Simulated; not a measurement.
# As2Cs6, BLYP: a self-consistent calculation at fixed positions

Program: an electronic-structure code (development build), plane waves with its own PAW datasets. The cell is a known structure type with other elements put in, then strained and with its atoms displaced. It was generated, and needn't be a real material.

## Input

Lengths are in Å, energies in eV and positions fractional. Keys for the starting density, mixing and convergence are left out.

```yaml
crystal:
  lattice:
    - [6.446734, 0.020873, -0.010023]
    - [-3.20529, 5.489899, 0.064932]
    - [-0.017719, 0.122321, 11.284744]
  atoms:
    - { symbol: As, position: [0.285846, 0.644425, 0.280538] }
    - { symbol: As, position: [0.644015, 0.337642, 0.773365] }
    - { symbol: Cs, position: [0.036117, 0.027324, 0.260096] }
    - { symbol: Cs, position: [0.022073, 0.023476, 0.79302] }
    - { symbol: Cs, position: [0.273634, 0.593719, 0.557573] }
    - { symbol: Cs, position: [0.72049, 0.35056, 0.091169] }
    - { symbol: Cs, position: [0.399568, 0.671591, 0.917935] }
    - { symbol: Cs, position: [0.624203, 0.318568, 0.434109] }
kpoints:
  mp_grid: { grid: [3, 4, 2], shift: [0.5, 0.0, 0.5] }
magnetization:
  spin_polarized: false
scf:
  occupations: { method: fermi_dirac }
  lower_state_search: "off"
hamiltonian:
  pseudopotentials: { kind: paw }
  xc: blyp
basis:
  ecutwfc: 420
```

## Result

- Free energy: -43871.5176 eV per cell, -5483.9397 eV per atom (its zero depends on the PAW datasets)
- Energy extrapolated to zero smearing: -43871.4950 eV per cell
- Valence electrons: 84
- k-points at the start of the run: 12
- Spin: not polarised

Electrons near each atom are the smooth valence density's integral over a sphere (radii in Å: As 1.40, Cs 1.40). The spheres may overlap, only waves up to 11 Å⁻¹ are summed, and the values aren't ionic charges.

| Atom | Electrons |
|---|---|
| As 1 | 13.93 |
| As 2 | 13.87 |
| Cs 3 | 6.70 |
| Cs 4 | 6.70 |
| Cs 5 | 6.71 |
| Cs 6 | 6.69 |
| Cs 7 | 6.69 |
| Cs 8 | 6.69 |

Long-wave Fourier components of the smooth valence density, as its integral over the cell times exp(-iG·r), in electrons:

| h k l | d, Å | Re | Im |
|---|---|---|---|
| 0 0 1 | 11.283 | -0.14 | -0.93 |
| 0 0 2 | 5.641 | -22.8 | 13.2 |
| 1 0 0 | 5.578 | -10.9 | -4.17 |
| 1 -1 0 | 5.546 | -10.9 | -1.05 |
| 0 1 0 | 5.499 | -17.7 | -4.51 |
| 1 0 1 | 5.016 | -14.8 | 1.62 |
| 1 -1 -1 | 5.004 | -10.6 | -7.31 |
| 0 1 1 | 4.986 | 16.0 | -0.73 |
| 1 0 -1 | 4.984 | 15.1 | 12.8 |
| 1 -1 1 | 4.950 | 14.9 | 2.88 |
| 0 1 -1 | 4.902 | -9.70 | -2.20 |
| 1 0 2 | 3.983 | -0.94 | -1.97 |
| 1 -1 -2 | 3.982 | -0.70 | 1.95 |
| 0 1 2 | 3.981 | -4.44 | 2.21 |

This state isn't known to be the ground state.
